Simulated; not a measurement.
# Tb2, PBEsol: a self-consistent calculation at fixed positions

Program: an electronic-structure code (development build), plane waves with its own PAW datasets. The cell is a known structure type with other elements put in, at an estimated volume. It was generated, and needn't be a real material.

## Input

Lengths are in Å, energies in eV and positions fractional. Keys for the starting density, mixing and convergence are left out.

```yaml
crystal:
  lattice:
    - [1.872107, 3.242579, 0.0]
    - [-1.872107, 3.242579, 0.0]
    - [0.0, 0.0, 5.96123]
  atoms:
    - { symbol: Tb, position: [0.33333, 0.33334, 0.25] }
    - { symbol: Tb, position: [0.66666, 0.66667, 0.75] }
kpoints:
  mp_grid: { grid: [6, 6, 3], shift: [0.0, 0.0, 0.5] }
magnetization:
  spin_polarized: false
scf:
  occupations: { method: gaussian, width: 0.1299 }
  lower_state_search: "off"
hamiltonian:
  pseudopotentials: { kind: paw }
  xc: pbesol
basis:
  ecutwfc: 420
```

## Result

- Free energy: -19663.6608 eV per cell, -9831.8304 eV per atom (its zero depends on the PAW datasets)
- Energy extrapolated to zero smearing: -19663.3018 eV per cell
- Valence electrons: 38
- k-points at the start of the run: 14
- Spin: not polarised

Electrons near each atom are the smooth valence density's integral over a sphere (radii in Å: Tb 1.40). The spheres may overlap, only waves up to 11 Å⁻¹ are summed, and the values aren't ionic charges.

| Atom | Electrons |
|---|---|
| Tb 1 | 16.84 |
| Tb 2 | 16.84 |

Long-wave Fourier components of the smooth valence density, as its integral over the cell times exp(-iG·r), in electrons:

| h k l | d, Å | Re | Im |
|---|---|---|---|
| 0 1 0 | 3.243 | -12.2 | 0.00 |
| 1 0 0 | 3.243 | -12.2 | 0.00 |
| 1 1 0 | 3.243 | -12.2 | 0.00 |
| 0 0 2 | 2.981 | -23.1 | 0.00 |
| 0 1 1 | 2.849 | -19.4 | 0.00 |
| 0 1 -1 | 2.849 | 19.4 | 0.00 |
| 1 0 1 | 2.849 | -19.4 | 0.00 |
| 1 0 -1 | 2.849 | 19.4 | 0.00 |
| 1 1 1 | 2.849 | 19.4 | 0.00 |
| 1 1 -1 | 2.849 | -19.4 | 0.00 |
| 0 1 2 | 2.194 | 8.80 | 0.00 |
| 0 1 -2 | 2.194 | 8.80 | 0.00 |
| 1 0 2 | 2.194 | 8.80 | 0.00 |
| 1 0 -2 | 2.194 | 8.80 | 0.00 |

This state isn't known to be the ground state.
